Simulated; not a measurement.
# Cd3Y, r2SCAN: a self-consistent calculation at fixed positions

Program: an electronic-structure code (development build), plane waves with its own PAW datasets. The cell is a known structure type with other elements put in, at an estimated volume. It was generated, and needn't be a real material.

## Input

Lengths are in Å, energies in eV and positions fractional. Keys for the starting density, mixing and convergence are left out.

```yaml
crystal:
  lattice:
    - [4.560958, 0.0, 0.0]
    - [0.0, 4.560958, 0.0]
    - [0.0, 0.0, 4.560958]
  atoms:
    - { symbol: Cd, position: [0.0, 0.5, 0.5] }
    - { symbol: Cd, position: [0.5, 0.0, 0.5] }
    - { symbol: Cd, position: [0.5, 0.5, 0.0] }
    - { symbol: "Y", position: [0.0, 0.0, 0.0] }
kpoints:
  mp_grid: { grid: [4, 4, 4], shift: [0.0, 0.0, 0.0] }
magnetization:
  spin_polarized: false
scf:
  occupations: { method: cold, width: 0.0903 }
  lower_state_search: "off"
hamiltonian:
  pseudopotentials: { kind: paw }
  xc: r2scan
basis:
  ecutwfc: 500
```

## Result

- Free energy: -28665.2634 eV per cell, -7166.3158 eV per atom (its zero depends on the PAW datasets)
- Energy extrapolated to zero smearing: -28665.2622 eV per cell
- Valence electrons: 71
- k-points at the start of the run: 10
- Spin: not polarised

Electrons near each atom are the smooth valence density's integral over a sphere (radii in Å: Cd 1.40, Y 1.40). The spheres may overlap, only waves up to 11 Å⁻¹ are summed, and the values aren't ionic charges.

| Atom | Electrons |
|---|---|
| Cd 1 | 18.77 |
| Cd 2 | 18.77 |
| Cd 3 | 18.77 |
| Y 4 | 8.81 |

Long-wave Fourier components of the smooth valence density, as the integral over the cell of the density times exp(-iG·r), in electrons:

| h k l | d, Å | Re | Im |
|---|---|---|---|
| 0 0 1 | 4.561 | -9.00 | 0.00 |
| 0 1 0 | 4.561 | -9.00 | 0.00 |
| 1 0 0 | 4.561 | -9.00 | 0.00 |
| 0 1 1 | 3.225 | -8.56 | 0.00 |
| 0 1 -1 | 3.225 | -8.56 | 0.00 |
| 1 0 1 | 3.225 | -8.56 | 0.00 |
| 1 0 -1 | 3.225 | -8.56 | 0.00 |
| 1 1 0 | 3.225 | -8.56 | 0.00 |
| 1 -1 0 | 3.225 | -8.56 | 0.00 |
| 1 1 1 | 2.633 | 40.9 | 0.00 |
| 1 1 -1 | 2.633 | 40.9 | 0.00 |
| 1 -1 1 | 2.633 | 40.9 | 0.00 |
| 1 -1 -1 | 2.633 | 40.9 | 0.00 |
| 0 0 2 | 2.280 | 35.7 | 0.00 |

This state isn't known to be the ground state.
